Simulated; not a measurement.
# Mg3Sb2, r2SCAN: a self-consistent calculation at fixed positions

Program: an electronic-structure code (development build), plane waves with its own PAW datasets. The cell is strained, with displaced atoms. It was generated, and needn't be a real material.

## Input

Lengths are in Å, energies in eV and positions fractional. Keys for the starting density, mixing and convergence are left out.

```yaml
crystal:
  lattice:
    - [4.613688, -0.074188, 0.077673]
    - [-2.371093, 4.154881, -0.047619]
    - [0.122798, -0.016034, 7.624577]
  atoms:
    - { symbol: Mg, position: [0.318931, 0.645813, 0.62339] }
    - { symbol: Mg, position: [0.688242, 0.39021, 0.351955] }
    - { symbol: Sb, position: [0.351659, 0.700206, 0.257017] }
    - { symbol: Sb, position: [0.703081, 0.41584, 0.765394] }
    - { symbol: Mg, position: [0.077821, 0.054392, 0.018785] }
kpoints:
  mp_grid: { grid: [5, 5, 3], shift: [0.5, 0.0, 0.0] }
magnetization:
  spin_polarized: false
scf:
  occupations: { method: cold, width: 0.16 }
  lower_state_search: "off"
hamiltonian:
  pseudopotentials: { kind: paw }
  xc: r2scan
basis:
  ecutwfc: 500
```

## Result

- Free energy: -18779.3540 eV per cell, -3755.8708 eV per atom (its zero depends on the PAW datasets)
- Energy extrapolated to zero smearing: -18779.3540 eV per cell
- Valence electrons: 60
- k-points at the start of the run: 38
- Spin: not polarised

Electrons near each atom are the smooth valence density's integral over a sphere (radii in Å: Mg 1.40, Sb 1.40). The spheres may overlap, only waves up to 11 Å⁻¹ are summed, and the values aren't ionic charges.

| Atom | Electrons |
|---|---|
| Mg 1 | 8.91 |
| Mg 2 | 8.88 |
| Sb 3 | 13.30 |
| Sb 4 | 13.22 |
| Mg 5 | 8.55 |

Long-wave Fourier components of the smooth valence density, as its integral over the cell times exp(-iG·r), in electrons:

| h k l | d, Å | Re | Im |
|---|---|---|---|
| 0 0 1 | 7.621 | -2.26 | -1.99 |
| 0 1 0 | 4.116 | -16.7 | 3.64 |
| 1 -1 0 | 4.078 | -7.27 | -3.48 |
| 1 0 0 | 3.969 | -9.08 | -1.85 |
| 0 0 2 | 3.811 | -15.7 | 0.89 |
| 1 -1 1 | 3.642 | 19.1 | -0.84 |
| 0 1 -1 | 3.627 | 6.57 | 0.19 |
| 0 1 1 | 3.616 | 19.7 | -9.91 |
| 1 0 1 | 3.559 | 2.59 | 0.92 |
| 1 -1 -1 | 3.550 | 3.65 | -4.97 |
| 1 0 -1 | 3.483 | 18.1 | -3.88 |
| 1 -1 2 | 2.828 | 26.9 | 1.00 |
| 0 1 -2 | 2.801 | 8.17 | -0.67 |
| 0 1 2 | 2.792 | 26.3 | -8.57 |

This state isn't known to be the ground state.
